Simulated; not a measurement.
# EuF2, PBE +U: a self-consistent calculation at fixed positions

Program: an electronic-structure code (development build), plane waves with its own PAW datasets. The cell is a known structure type with other elements put in, at an estimated volume. It was generated, and needn't be a real material.

## Input

Lengths are in Å, energies in eV and positions fractional. Keys for the starting density, mixing and convergence are left out.

```yaml
crystal:
  lattice:
    - [0.0, 3.01304767, 3.01304767]
    - [3.01304767, 0.0, 3.01304767]
    - [3.01304767, 3.01304767, 0.0]
  atoms:
    - { symbol: Eu, position: [0.0, 0.0, 0.0], spin: 7.0 }
    - { symbol: F, position: [0.25, 0.25, 0.25] }
    - { symbol: F, position: [0.75, 0.75, 0.75] }
kpoints:
  mp_grid: { grid: [5, 5, 5], shift: [0.0, 0.0, 0.0] }
magnetization:
  spin_polarized: true
scf:
  occupations: { method: gaussian, width: 0.0308 }
hamiltonian:
  pseudopotentials: { kind: paw }
  xc: pbe
  hubbard:
    projectors: all-electron-ortho-atomic
    sites: [{ species: Eu, l: f, u_eff: 3.2 }]
basis:
  ecutwfc: 420
```

## Result

- Free energy: -10388.8328 eV per cell, -3462.9443 eV per atom (its zero depends on the PAW datasets)
- Energy extrapolated to zero smearing: -10388.8328 eV per cell
- Valence electrons: 31
- k-points at the start of the run: 10
- Spin: collinear
- Total spin moment of the cell: about 7.0 μB

Electrons near each atom are the smooth valence density's integral over a sphere (radii in Å: Eu 1.40, F 0.96). The spheres may overlap, only waves up to 11 Å⁻¹ are summed, and the values aren't ionic charges. The spin moments are the program's own, from other spheres that don't overlap.

| Atom | Electrons | Spin moment, μB |
|---|---|---|
| Eu 1 | 14.79 | 6.81 |
| F 2 | 6.70 | -0.01 |
| F 3 | 6.70 | -0.01 |

Eigenvalues of the Hubbard occupation matrices (spin up; spin down):

- Eu 1 4f: 1.00 1.00 1.00 1.00 1.00 1.00 1.00; 0.00 0.00 0.00 0.00 0.00 0.00 0.01

Long-wave Fourier components of the smooth valence density, as its integral over the cell times exp(-iG·r), in electrons:

| h k l | d, Å | Re | Im |
|---|---|---|---|
| 0 0 1 | 3.479 | 11.1 | 0.00 |
| 0 1 0 | 3.479 | 11.1 | 0.00 |
| 1 0 0 | 3.479 | 11.1 | 0.00 |
| 1 1 1 | 3.479 | 11.1 | 0.00 |
| 0 1 1 | 3.013 | -1.24 | 0.00 |
| 1 0 1 | 3.013 | -1.24 | 0.00 |
| 1 1 0 | 3.013 | -1.24 | 0.00 |
| 1 2 1 | 2.131 | 15.3 | 0.00 |
| 2 1 1 | 2.131 | 15.3 | 0.00 |
| 0 1 -1 | 2.131 | 15.3 | 0.00 |
| 1 0 -1 | 2.131 | 15.3 | 0.00 |
| 1 1 2 | 2.131 | 15.3 | 0.00 |
| 1 -1 0 | 2.131 | 15.3 | 0.00 |
| 0 1 2 | 1.817 | 5.16 | 0.00 |

This state isn't known to be the ground state.
